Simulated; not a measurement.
# NbCrF6, PBE: a self-consistent calculation at fixed positions

Program: an electronic-structure code (development build), plane waves with its own PAW datasets. The cell matches entry 4030623 of the Crystallography Open Database, at 1.009 times its volume per atom.

## Input

Lengths are in Å, energies in eV and positions fractional. Keys for the starting density, mixing and convergence are left out.

```yaml
crystal:
  lattice:
    - [0.0, 5.55623, 0.0]
    - [5.55623, 0.0, 0.0]
    - [2.778115, 2.778115, -4.238729]
  atoms:
    - { symbol: Nb, position: [0.0, 0.0, 0.0] }
    - { symbol: Cr, position: [0.5, 0.5, 0.0] }
    - { symbol: F, position: [0.244, 0.244, 0.0] }
    - { symbol: F, position: [0.244, 0.756, 0.0] }
    - { symbol: F, position: [0.756, 0.756, 0.0] }
    - { symbol: F, position: [0.756, 0.244, 0.0] }
    - { symbol: F, position: [0.216, 0.216, 0.568] }
    - { symbol: F, position: [0.784, 0.784, 0.432] }
kpoints:
  mp_grid: { grid: [4, 4, 4], shift: [0.0, 0.0, 0.0] }
magnetization:
  spin_polarized: false
scf:
  occupations: { method: fermi_dirac }
  lower_state_search: "off"
hamiltonian:
  pseudopotentials: { kind: paw }
  xc: pbe
basis:
  ecutwfc: 420
```

## Result

- Free energy: -12782.4655 eV per cell, -1597.8082 eV per atom (its zero depends on the PAW datasets)
- Energy extrapolated to zero smearing: -12782.3447 eV per cell
- Valence electrons: 69
- k-points at the start of the run: 13
- Spin: not polarised

Electrons near each atom are the smooth valence density's integral over a sphere (radii in Å: Nb 1.40, Cr 1.40, F 0.96). The spheres may overlap, only waves up to 11 Å⁻¹ are summed, and the values aren't ionic charges.

| Atom | Electrons |
|---|---|
| Nb 1 | 12.72 |
| Cr 2 | 13.31 |
| F 3 | 6.78 |
| F 4 | 6.78 |
| F 5 | 6.78 |
| F 6 | 6.78 |
| F 7 | 6.78 |
| F 8 | 6.78 |

Long-wave Fourier components of the smooth valence density, as its integral over the cell times exp(-iG·r), in electrons:

| h k l | d, Å | Re | Im |
|---|---|---|---|
| 0 1 0 | 4.647 | 1.51 | 0.00 |
| 0 1 1 | 4.647 | 1.51 | 0.00 |
| 1 0 0 | 4.647 | 1.51 | 0.00 |
| 1 0 1 | 4.647 | 1.51 | 0.00 |
| 0 0 1 | 4.239 | 33.4 | 0.00 |
| 1 1 1 | 3.929 | 31.3 | 0.00 |
| 1 -1 0 | 3.929 | 31.3 | 0.00 |
| 1 1 0 | 2.881 | 5.83 | 0.00 |
| 1 1 2 | 2.881 | 5.83 | 0.00 |
| 1 -1 1 | 2.881 | 5.83 | 0.00 |
| 1 -1 -1 | 2.881 | 5.83 | 0.00 |
| 0 2 1 | 2.778 | 4.61 | 0.00 |
| 2 0 1 | 2.778 | 4.61 | 0.00 |
| 0 1 2 | 2.519 | -8.04 | 0.00 |

This state isn't known to be the ground state.
